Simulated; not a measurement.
# BiRbF6, r2SCAN: a self-consistent calculation at fixed positions

Program: an electronic-structure code (development build), plane waves with its own PAW datasets. The cell is disordered. It was generated, and needn't be a real material.

## Input

Lengths are in Å, energies in eV and positions fractional. Keys for the starting density, mixing and convergence are left out.

```yaml
crystal:
  lattice:
    - [4.998424, 0.312379, -0.049452]
    - [-0.593612, 5.553589, 0.221753]
    - [0.170061, -0.30722, 5.301499]
  atoms:
    - { symbol: Bi, position: [0.066049, 0.844187, 0.003099] }
    - { symbol: Rb, position: [0.541587, 0.533909, 0.406778] }
    - { symbol: F, position: [0.239824, 0.245401, 0.821699] }
    - { symbol: F, position: [0.709119, 0.163881, 0.986321] }
    - { symbol: F, position: [0.568423, 0.848534, 0.893471] }
    - { symbol: F, position: [0.802277, 0.009183, 0.636316] }
    - { symbol: F, position: [0.029074, 0.23493, 0.26432] }
    - { symbol: F, position: [0.919647, 0.422947, 0.839467] }
kpoints:
  mp_grid: { grid: [4, 3, 4], shift: [0.0, 0.5, 0.5] }
magnetization:
  spin_polarized: false
scf:
  occupations: { method: fermi_dirac, width: 0.0327 }
  lower_state_search: "off"
hamiltonian:
  pseudopotentials: { kind: paw }
  xc: r2scan
basis:
  ecutwfc: 500
```

## Result

- Free energy: -20538.5021 eV per cell, -2567.3128 eV per atom (its zero depends on the PAW datasets)
- Energy extrapolated to zero smearing: -20538.4755 eV per cell
- Valence electrons: 66
- k-points at the start of the run: 24
- Spin: not polarised

Electrons near each atom are the smooth valence density's integral over a sphere (radii in Å: Bi 1.40, Rb 1.40, F 0.96). The spheres may overlap, only waves up to 11 Å⁻¹ are summed, and the values aren't ionic charges.

| Atom | Electrons |
|---|---|
| Bi 1 | 12.22 |
| Rb 2 | 7.43 |
| F 3 | 6.54 |
| F 4 | 6.50 |
| F 5 | 6.61 |
| F 6 | 6.57 |
| F 7 | 6.58 |
| F 8 | 6.53 |

Long-wave Fourier components of the smooth valence density, as its integral over the cell times exp(-iG·r), in electrons:

| h k l | d, Å | Re | Im |
|---|---|---|---|
| 0 1 0 | 5.583 | 8.66 | -5.99 |
| 0 0 1 | 5.311 | 18.9 | 10.5 |
| 1 0 0 | 5.003 | 11.0 | 7.78 |
| 0 1 -1 | 3.888 | 8.58 | -2.42 |
| 1 -1 0 | 3.810 | 3.62 | 9.84 |
| 0 1 1 | 3.809 | 8.67 | 7.24 |
| 1 0 1 | 3.674 | 4.11 | -2.58 |
| 1 1 0 | 3.647 | 3.72 | -2.19 |
| 1 0 -1 | 3.610 | 11.6 | -1.30 |
| 1 -1 1 | 3.137 | -12.5 | -9.69 |
| 1 -1 -1 | 3.057 | -7.47 | -2.41 |
| 1 1 -1 | 3.007 | 2.84 | 12.3 |
| 1 1 1 | 3.006 | -6.30 | -8.19 |
| 0 2 0 | 2.792 | -5.73 | 7.78 |

This state isn't known to be the ground state.
